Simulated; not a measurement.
# LuFe2O4Pd, PBE: a self-consistent calculation at fixed positions

Program: an electronic-structure code (development build), plane waves with its own PAW datasets. The cell is a crystal's, with a point defect. It was generated, and needn't be a real material.

## Input

Lengths are in Å, energies in eV and positions fractional. Keys for the starting density, mixing and convergence are left out.

```yaml
crystal:
  lattice:
    - [3.576021, -0.017895, -0.034746]
    - [-1.803508, 3.253903, 0.093598]
    - [-0.074768, -1.947729, 8.779776]
  atoms:
    - { symbol: Lu, position: [0.074914, 0.023608, 0.001427] }
    - { symbol: Fe, position: [0.183031, 0.421188, 0.662242], spin: 4.0 }
    - { symbol: Fe, position: [0.827999, 0.589465, 0.339618], spin: 4.0 }
    - { symbol: O, position: [0.116678, 0.251113, 0.376093] }
    - { symbol: O, position: [0.904723, 0.765588, 0.634818] }
    - { symbol: O, position: [0.251993, 0.554942, 0.86983] }
    - { symbol: O, position: [0.671531, 0.367511, 0.119429] }
    - { symbol: Pd, position: [0.4873, 0.920404, 0.43724], spin: 1.0 }
kpoints:
  mp_grid: { grid: [6, 6, 2], shift: [0.5, 0.0, 0.0] }
magnetization:
  spin_polarized: true
scf:
  occupations: { method: fermi_dirac }
hamiltonian:
  pseudopotentials: { kind: paw }
  xc: pbe
total_charge: -1
basis:
  ecutwfc: 420
```

## Result

- Free energy: -32921.2024 eV per cell, -4115.1503 eV per atom (its zero depends on the PAW datasets)
- Energy extrapolated to zero smearing: -32921.1291 eV per cell
- Valence electrons: 100
- k-points at the start of the run: 36
- Spin: collinear
- Total spin moment of the cell: about 8.0 μB

Electrons near each atom are the smooth valence density's integral over a sphere (radii in Å: Lu 1.40, Fe 1.40, O 0.95, Pd 1.40). The spheres may overlap, only waves up to 11 Å⁻¹ are summed, and the values aren't ionic charges. The spin moments are the program's own, from other spheres that don't overlap.

| Atom | Electrons | Spin moment, μB |
|---|---|---|
| Lu 1 | 23.04 | 0.01 |
| Fe 2 | 15.83 | 3.02 |
| Fe 3 | 16.45 | 2.92 |
| O 4 | 5.71 | 0.21 |
| O 5 | 5.62 | 0.25 |
| O 6 | 5.74 | 0.08 |
| O 7 | 5.75 | 0.06 |
| Pd 8 | 17.96 | 0.50 |

Long-wave Fourier components of the smooth valence density, as its integral over the cell times exp(-iG·r), in electrons:

| h k l | d, Å | Re | Im |
|---|---|---|---|
| 0 0 1 | 8.822 | -8.07 | -6.10 |
| 0 0 2 | 4.411 | 18.3 | 10.2 |
| 0 1 -1 | 3.200 | 10.7 | -4.38 |
| 0 1 0 | 3.184 | 0.88 | 2.16 |
| 1 -1 0 | 3.136 | 10.3 | -0.82 |
| 1 0 0 | 3.100 | 18.7 | -10.2 |
| 1 0 -1 | 3.031 | -4.49 | -12.4 |
| 1 -1 1 | 3.031 | 0.60 | -5.96 |
| 0 0 3 | 2.941 | 35.7 | -12.8 |
| 1 -1 -1 | 2.884 | 36.8 | -13.6 |
| 0 1 -2 | 2.858 | 41.9 | -5.06 |
| 1 0 1 | 2.828 | 32.0 | -0.97 |
| 0 1 1 | 2.825 | 14.2 | -13.9 |
| 1 0 -2 | 2.680 | 5.94 | -1.78 |

This state isn't known to be the ground state.
